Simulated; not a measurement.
# N6NaCdCs2, r2SCAN: a self-consistent calculation at fixed positions

Program: an electronic-structure code (development build), plane waves with its own PAW datasets. The cell is a known structure type with other elements put in, then strained and with its atoms displaced. It was generated, and needn't be a real material.

## Input

Lengths are in Å, energies in eV and positions fractional. Keys for the starting density, mixing and convergence are left out.

```yaml
crystal:
  lattice:
    - [-0.099601, 4.365808, 4.374558]
    - [4.156627, -0.062314, 4.337271]
    - [4.297859, 4.469753, -0.203546]
  atoms:
    - { symbol: "N", position: [0.773743, 0.178901, 0.236702] }
    - { symbol: "N", position: [0.194331, 0.8022, 0.223996] }
    - { symbol: "N", position: [0.239918, 0.799888, 0.794907] }
    - { symbol: "N", position: [0.798249, 0.226268, 0.764536] }
    - { symbol: "N", position: [0.220509, 0.252694, 0.769924] }
    - { symbol: "N", position: [0.771574, 0.819534, 0.20703] }
    - { symbol: Na, position: [0.521178, 0.47443, 0.522271] }
    - { symbol: Cd, position: [0.989124, 0.020229, 0.008481] }
    - { symbol: Cs, position: [0.240084, 0.256126, 0.232579] }
    - { symbol: Cs, position: [0.764952, 0.773313, 0.716698] }
kpoints:
  mp_grid: { grid: [4, 4, 4], shift: [0.0, 0.0, 0.0] }
magnetization:
  spin_polarized: false
scf:
  occupations: { method: fermi_dirac }
  lower_state_search: "off"
hamiltonian:
  pseudopotentials: { kind: paw }
  xc: r2scan
basis:
  ecutwfc: 500
```

## Result

- Free energy: -23412.5630 eV per cell, -2341.2563 eV per atom (its zero depends on the PAW datasets)
- Energy extrapolated to zero smearing: -23412.4101 eV per cell
- Valence electrons: 77
- k-points at the start of the run: 36
- Spin: not polarised

Electrons near each atom are the smooth valence density's integral over a sphere (radii in Å: N 1.02, Na 1.40, Cd 1.40, Cs 1.40). The spheres may overlap, only waves up to 11 Å⁻¹ are summed, and the values aren't ionic charges.

| Atom | Electrons |
|---|---|
| N 1 | 4.82 |
| N 2 | 4.53 |
| N 3 | 4.53 |
| N 4 | 4.51 |
| N 5 | 4.42 |
| N 6 | 4.54 |
| Na 7 | 8.35 |
| Cd 8 | 21.00 |
| Cs 9 | 6.73 |
| Cs 10 | 6.73 |

Long-wave Fourier components of the smooth valence density, as its integral over the cell times exp(-iG·r), in electrons:

| h k l | d, Å | Re | Im |
|---|---|---|---|
| 0 0 1 | 5.243 | 13.0 | 0.17 |
| 1 0 0 | 5.085 | 15.2 | 2.24 |
| 0 1 0 | 5.020 | 16.7 | -3.86 |
| 1 1 1 | 4.931 | 15.2 | -1.61 |
| 1 1 0 | 4.450 | 22.0 | 1.63 |
| 1 0 1 | 4.447 | 21.9 | -4.13 |
| 0 1 1 | 4.272 | 22.3 | -4.84 |
| 0 1 -1 | 3.205 | 21.0 | 3.22 |
| 1 0 -1 | 3.170 | 20.5 | 0.43 |
| 1 1 2 | 3.093 | 20.9 | -2.08 |
| 2 1 1 | 3.089 | 20.3 | -2.05 |
| 1 -1 0 | 3.068 | 20.6 | 2.85 |
| 1 2 1 | 3.001 | 21.6 | -1.66 |
| 1 1 -1 | 2.746 | 3.47 | -0.65 |

This state isn't known to be the ground state.
